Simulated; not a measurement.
# As2Cs2H4O8, r2SCAN: a self-consistent calculation at fixed positions

Program: an electronic-structure code (development build), plane waves with its own PAW datasets. The cell is strained, with displaced atoms. It was generated, and needn't be a real material.

## Input

Lengths are in Å, energies in eV and positions fractional. Keys for the starting density, mixing and convergence are left out.

```yaml
crystal:
  lattice:
    - [-0.043184, 5.625837, 4.082618]
    - [-0.012387, -5.540665, 3.962458]
    - [5.885327, -0.058557, -4.063196]
  atoms:
    - { symbol: As, position: [0.999154, 0.002284, 0.999526] }
    - { symbol: As, position: [0.751027, 0.24805, 0.501941] }
    - { symbol: Cs, position: [0.483929, 0.48742, 0.996985] }
    - { symbol: Cs, position: [0.238071, 0.738148, 0.49952] }
    - { symbol: H, position: [0.007429, 0.64479, 0.919528] }
    - { symbol: H, position: [0.72523, 0.085874, 0.079864] }
    - { symbol: H, position: [0.837314, 0.979223, 0.586555] }
    - { symbol: H, position: [0.394776, 0.255699, 0.418969] }
    - { symbol: O, position: [0.215257, 0.273656, 0.238039] }
    - { symbol: O, position: [0.035886, 0.977415, 0.761385] }
    - { symbol: O, position: [0.727426, 0.282573, 0.257996] }
    - { symbol: O, position: [0.02413, 0.470642, 0.739617] }
    - { symbol: O, position: [0.021174, 0.785614, 0.056258] }
    - { symbol: O, position: [0.72723, 0.96755, 0.942155] }
    - { symbol: O, position: [0.71959, 0.979084, 0.444053] }
    - { symbol: O, position: [0.531083, 0.273726, 0.552484] }
kpoints:
  mp_grid: { grid: [3, 3, 3], shift: [0.5, 0.5, 0.5] }
magnetization:
  spin_polarized: false
scf:
  occupations: { method: fermi_dirac, width: 0.051 }
  lower_state_search: "off"
hamiltonian:
  pseudopotentials: { kind: paw }
  xc: r2scan
basis:
  ecutwfc: 500
```

## Result

- Free energy: -25715.2961 eV per cell, -1607.2060 eV per atom (its zero depends on the PAW datasets)
- Energy extrapolated to zero smearing: -25715.2961 eV per cell
- Valence electrons: 100
- k-points at the start of the run: 14
- Spin: not polarised

Electrons near each atom are the smooth valence density's integral over a sphere (radii in Å: As 1.40, Cs 1.40, H 0.66, O 0.95). The spheres may overlap, only waves up to 11 Å⁻¹ are summed, and the values aren't ionic charges.

| Atom | Electrons |
|---|---|
| As 1 | 16.31 |
| As 2 | 16.20 |
| Cs 3 | 6.68 |
| Cs 4 | 6.68 |
| H 5 | 0.84 |
| H 6 | 0.87 |
| H 7 | 0.85 |
| H 8 | 0.93 |
| O 9 | 5.73 |
| O 10 | 5.70 |
| O 11 | 5.68 |
| O 12 | 5.71 |
| O 13 | 5.92 |
| O 14 | 5.91 |
| O 15 | 5.95 |
| O 16 | 5.91 |

Long-wave Fourier components of the smooth valence density, as its integral over the cell times exp(-iG·r), in electrons:

| h k l | d, Å | Re | Im |
|---|---|---|---|
| 0 0 1 | 5.857 | 0.14 | 0.24 |
| 1 0 -1 | 5.781 | 16.3 | -17.0 |
| 1 0 0 | 5.710 | 17.3 | 16.1 |
| 0 1 -1 | 5.677 | 17.1 | 16.1 |
| 0 1 0 | 5.638 | 16.6 | -17.3 |
| 1 -1 0 | 5.582 | 0.15 | 0.56 |
| 1 -1 -1 | 4.052 | 33.5 | 0.18 |
| 1 -1 1 | 4.030 | 33.5 | 0.13 |
| 1 1 -1 | 4.022 | 0.01 | -0.26 |
| 1 0 -2 | 3.381 | 1.83 | 17.5 |
| 0 1 -2 | 3.354 | 17.7 | -2.64 |
| 1 0 1 | 3.339 | 17.2 | -2.16 |
| 1 1 -2 | 3.337 | 27.9 | 19.6 |
| 0 1 1 | 3.330 | 2.01 | 17.0 |

This state isn't known to be the ground state.
